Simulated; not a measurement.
# Cr2Fe2P5, PBE +U: a self-consistent calculation at fixed positions

Program: an electronic-structure code (development build), plane waves with its own PAW datasets. The cell is a crystal's, with a point defect. It was generated, and needn't be a real material.

## Input

Lengths are in Å, energies in eV and positions fractional. Keys for the starting density, mixing and convergence are left out.

```yaml
crystal:
  lattice:
    - [3.13745, -5.361718, -0.025452]
    - [-3.129224, 1.818925, 5.652807]
    - [-2.995542, -5.279787, 0.017176]
  atoms:
    - { symbol: Cr, position: [0.754219, 0.065573, 0.580801], spin: 3.0 }
    - { symbol: Cr, position: [0.325175, 0.970802, 0.406772], spin: 3.0 }
    - { symbol: Fe, position: [0.281261, 0.430506, 0.900242], spin: 4.0 }
    - { symbol: Fe, position: [0.700654, 0.533381, 0.191213], spin: 4.0 }
    - { symbol: P, position: [0.822298, 0.757159, 0.476321] }
    - { symbol: P, position: [0.185905, 0.773614, 0.741105] }
    - { symbol: P, position: [0.500089, 0.739281, 0.019374] }
    - { symbol: P, position: [0.740777, 0.23168, 0.275431] }
    - { symbol: P, position: [0.464963, 0.214334, 0.974284] }
kpoints:
  mp_grid: { grid: [4, 3, 4], shift: [0.5, 0.5, 0.0] }
magnetization:
  spin_polarized: true
scf:
  occupations: { method: fermi_dirac, width: 0.0284 }
hamiltonian:
  pseudopotentials: { kind: paw }
  xc: pbe
  hubbard:
    sites:
      - { species: Cr, l: d, u_eff: 1.62 }
      - { species: Fe, l: d, u_eff: 6.1 }
    projectors: all-electron-ortho-atomic
basis:
  ecutwfc: 420
```

## Result

- Free energy: -19481.6054 eV per cell, -2164.6228 eV per atom (its zero depends on the PAW datasets)
- Energy extrapolated to zero smearing: -19481.5997 eV per cell
- Valence electrons: 85
- k-points at the start of the run: 24
- Spin: collinear
- Total spin moment of the cell: about 11.1 μB

Electrons near each atom are the smooth valence density's integral over a sphere (radii in Å: Cr 1.40, Fe 1.40, P 1.39). The spheres may overlap, only waves up to 11 Å⁻¹ are summed, and the values aren't ionic charges. The spin moments are the program's own, from other spheres that don't overlap.

| Atom | Electrons | Spin moment, μB |
|---|---|---|
| Cr 1 | 13.30 | 2.88 |
| Cr 2 | 14.06 | 1.93 |
| Fe 3 | 15.33 | 3.15 |
| Fe 4 | 15.32 | 3.06 |
| P 5 | 4.43 | -0.17 |
| P 6 | 4.83 | -0.20 |
| P 7 | 4.34 | -0.17 |
| P 8 | 5.14 | -0.18 |
| P 9 | 4.29 | -0.26 |

Long-wave Fourier components of the smooth valence density, as its integral over the cell times exp(-iG·r), in electrons:

| h k l | d, Å | Re | Im |
|---|---|---|---|
| 0 1 0 | 5.630 | -1.80 | -1.84 |
| 1 -1 0 | 5.140 | 0.19 | -2.46 |
| 1 0 1 | 5.072 | 8.08 | -5.38 |
| 0 0 1 | 4.999 | -1.32 | -6.03 |
| 1 0 0 | 4.508 | -15.5 | 3.40 |
| 1 -1 1 | 4.503 | -8.21 | 4.42 |
| 0 1 1 | 4.482 | -28.6 | 0.08 |
| 1 -2 0 | 3.341 | -31.3 | 0.12 |
| 1 1 1 | 3.305 | -30.5 | 4.87 |
| 0 1 -1 | 3.273 | -33.6 | -6.88 |
| 2 -1 1 | 3.106 | 34.6 | -15.9 |
| 1 -1 -1 | 3.066 | 36.1 | 3.21 |
| 1 0 2 | 3.035 | 29.5 | -12.8 |
| 0 2 1 | 2.856 | -9.02 | 0.56 |

This state isn't known to be the ground state.
